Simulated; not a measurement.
# CoAg5, a composed functional: a self-consistent calculation at fixed positions

Program: an electronic-structure code (development build), plane waves with its own PAW datasets. The cell is a known structure type with other elements put in, at an estimated volume. It was generated, and needn't be a real material.

## Input

Lengths are in Å, energies in eV and positions fractional. Keys for the starting density, mixing and convergence are left out.

```yaml
crystal:
  lattice:
    - [5.42413663, 0.0, 0.0]
    - [-2.71206832, 4.69744427, 0.0]
    - [0.0, 0.0, 4.31089398]
  atoms:
    - { symbol: Co, position: [0.0, 0.0, 0.0] }
    - { symbol: Ag, position: [0.3333, 0.6667, 0.0] }
    - { symbol: Ag, position: [0.6666, 0.3333, 0.0] }
    - { symbol: Ag, position: [0.5, 0.0, 0.5] }
    - { symbol: Ag, position: [0.5, 0.5, 0.5] }
    - { symbol: Ag, position: [0.0, 0.5, 0.5] }
kpoints:
  mp_grid: { grid: [4, 4, 4], shift: [0.0, 0.0, 0.5] }
magnetization:
  spin_polarized: false
scf:
  occupations: { method: fermi_dirac }
  lower_state_search: "off"
hamiltonian:
  pseudopotentials: { kind: paw }
  xc: { exchange: r2scan, correlation: pbe }
basis:
  ecutwfc: 500
```

## Result

- Free energy: -43143.9603 eV per cell, -7190.6600 eV per atom (its zero depends on the PAW datasets)
- Energy extrapolated to zero smearing: -43143.8317 eV per cell
- Valence electrons: 112
- k-points at the start of the run: 14
- Spin: not polarised

Electrons near each atom are the smooth valence density's integral over a sphere (radii in Å: Co 1.39, Ag 1.40). The spheres may overlap, only waves up to 11 Å⁻¹ are summed, and the values aren't ionic charges.

| Atom | Electrons |
|---|---|
| Co 1 | 15.84 |
| Ag 2 | 18.24 |
| Ag 3 | 18.24 |
| Ag 4 | 18.24 |
| Ag 5 | 18.24 |
| Ag 6 | 18.24 |

Long-wave Fourier components of the smooth valence density, as its integral over the cell times exp(-iG·r), in electrons:

| h k l | d, Å | Re | Im |
|---|---|---|---|
| 0 1 0 | 4.697 | -16.9 | 0.00 |
| 1 0 0 | 4.697 | -16.9 | -0.01 |
| 1 -1 0 | 4.697 | -16.9 | -0.01 |
| 0 0 1 | 4.311 | -0.90 | 0.00 |
| 0 1 1 | 3.176 | 12.9 | 0.00 |
| 0 1 -1 | 3.176 | 12.9 | 0.00 |
| 1 0 1 | 3.176 | 12.9 | 0.00 |
| 1 0 -1 | 3.176 | 12.9 | 0.00 |
| 1 -1 1 | 3.176 | 12.9 | 0.00 |
| 1 -1 -1 | 3.176 | 12.9 | 0.00 |
| 1 1 0 | 2.712 | 23.6 | 0.01 |
| 1 -2 0 | 2.712 | 23.6 | 0.01 |
| 2 -1 0 | 2.712 | 23.6 | 0.01 |
| 0 2 0 | 2.349 | 31.2 | 0.00 |

This state isn't known to be the ground state.
